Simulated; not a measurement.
# Rh4La2, LDA: a self-consistent calculation at fixed positions

Program: an electronic-structure code (development build), plane waves with its own PAW datasets. The cell is a known structure type with other elements put in, at an estimated volume. It was generated, and needn't be a real material.

## Input

Lengths are in Å, energies in eV and positions fractional. Keys for the starting density, mixing and convergence are left out.

```yaml
crystal:
  lattice:
    - [0.0, 3.75256, 3.75256]
    - [3.75256, 0.0, 3.75256]
    - [3.75256, 3.75256, 0.0]
  atoms:
    - { symbol: Rh, position: [0.625, 0.625, 0.625] }
    - { symbol: Rh, position: [0.125, 0.625, 0.625] }
    - { symbol: Rh, position: [0.625, 0.625, 0.125] }
    - { symbol: Rh, position: [0.625, 0.125, 0.625] }
    - { symbol: La, position: [0.0, 0.0, 0.0] }
    - { symbol: La, position: [0.25, 0.25, 0.25] }
kpoints:
  mp_grid: { grid: [4, 4, 4], shift: [0.0, 0.0, 0.0] }
magnetization:
  spin_polarized: false
scf:
  occupations: { method: fermi_dirac }
  lower_state_search: "off"
hamiltonian:
  pseudopotentials: { kind: paw }
  xc: lda
basis:
  ecutwfc: 420
```

## Result

- Free energy: -37270.9224 eV per cell, -6211.8204 eV per atom (its zero depends on the PAW datasets)
- Energy extrapolated to zero smearing: -37270.8565 eV per cell
- Valence electrons: 90
- k-points at the start of the run: 8
- Spin: not polarised

Electrons near each atom are the smooth valence density's integral over a sphere (radii in Å: Rh 1.40, La 1.40). The spheres may overlap, only waves up to 11 Å⁻¹ are summed, and the values aren't ionic charges.

| Atom | Electrons |
|---|---|
| Rh 1 | 16.49 |
| Rh 2 | 16.49 |
| Rh 3 | 16.49 |
| Rh 4 | 16.49 |
| La 5 | 8.45 |
| La 6 | 8.45 |

Long-wave Fourier components of the smooth valence density, as its integral over the cell times exp(-iG·r), in electrons:

| h k l | d, Å | Re | Im |
|---|---|---|---|
| 0 0 1 | 4.333 | -12.6 | 12.6 |
| 0 1 0 | 4.333 | -12.6 | 12.6 |
| 1 0 0 | 4.333 | -12.6 | 12.6 |
| 1 1 1 | 4.333 | -12.6 | -12.6 |
| 0 1 -1 | 2.654 | 6.21 | 0.00 |
| 1 0 -1 | 2.654 | 6.21 | 0.00 |
| 1 1 2 | 2.654 | 6.21 | 0.00 |
| 1 2 1 | 2.654 | 6.21 | 0.00 |
| 1 -1 0 | 2.654 | 6.21 | 0.00 |
| 2 1 1 | 2.654 | 6.21 | 0.00 |
| 0 1 2 | 2.263 | 13.4 | 13.4 |
| 0 2 1 | 2.263 | 13.4 | 13.4 |
| 1 0 2 | 2.263 | 13.4 | 13.4 |
| 1 1 -1 | 2.263 | 13.4 | -13.4 |

This state isn't known to be the ground state.
